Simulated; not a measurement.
# Pr2Co2AlC, PBE: a self-consistent calculation at fixed positions

Program: an electronic-structure code (development build), plane waves with its own PAW datasets. The cell is strained, with displaced atoms. It was generated, and needn't be a real material.

## Input

Lengths are in Å, energies in eV and positions fractional. Keys for the starting density, mixing and convergence are left out.

```yaml
crystal:
  lattice:
    - [-2.045387, 3.080762, 4.389357]
    - [4.20576, 0.044635, 0.022821]
    - [2.111493, 3.334323, -4.53382]
  atoms:
    - { symbol: Pr, position: [0.166115, 0.755008, 0.808974] }
    - { symbol: Pr, position: [0.825386, 0.256469, 0.196318] }
    - { symbol: Co, position: [0.332901, 0.960803, 0.319545] }
    - { symbol: Co, position: [0.678141, 0.001865, 0.661206] }
    - { symbol: Al, position: [0.503918, 0.482486, 0.514235] }
    - { symbol: C, position: [0.016493, 0.01775, 0.012205] }
kpoints:
  mp_grid: { grid: [4, 5, 4], shift: [0.5, 0.5, 0.0] }
magnetization:
  spin_polarized: false
scf:
  occupations: { method: fermi_dirac }
  lower_state_search: "off"
hamiltonian:
  pseudopotentials: { kind: paw }
  xc: pbe
basis:
  ecutwfc: 420
```

## Result

- Free energy: -24909.3581 eV per cell, -4151.5597 eV per atom (its zero depends on the PAW datasets)
- Energy extrapolated to zero smearing: -24908.9154 eV per cell
- Valence electrons: 67
- k-points at the start of the run: 40
- Spin: not polarised

Electrons near each atom are the smooth valence density's integral over a sphere (radii in Å: Pr 1.40, Co 1.39, Al 1.40, C 1.06). The spheres may overlap, only waves up to 11 Å⁻¹ are summed, and the values aren't ionic charges.

| Atom | Electrons |
|---|---|
| Pr 1 | 10.45 |
| Pr 2 | 10.41 |
| Co 3 | 16.98 |
| Co 4 | 16.89 |
| Al 5 | 2.37 |
| C 6 | 3.61 |

Long-wave Fourier components of the smooth valence density, as its integral over the cell times exp(-iG·r), in electrons:

| h k l | d, Å | Re | Im |
|---|---|---|---|
| 0 0 1 | 5.326 | -6.39 | -1.09 |
| 1 0 0 | 5.098 | -3.61 | 0.43 |
| 1 0 -1 | 4.469 | 23.0 | -3.30 |
| 0 1 0 | 3.822 | 29.5 | 2.81 |
| 1 -1 -1 | 3.788 | 17.9 | -6.49 |
| 0 1 1 | 3.551 | -19.0 | -1.57 |
| 1 -1 0 | 3.482 | -23.7 | 1.55 |
| 1 0 1 | 3.204 | 0.94 | -0.80 |
| 1 -1 -2 | 2.802 | -2.62 | 3.14 |
| 0 1 -1 | 2.794 | -2.27 | -1.01 |
| 1 1 0 | 2.759 | 2.68 | -1.21 |
| 1 0 -2 | 2.751 | -18.9 | 1.35 |
| 2 -1 -1 | 2.702 | -8.72 | 3.48 |
| 0 0 2 | 2.663 | -17.4 | -1.69 |

This state isn't known to be the ground state.
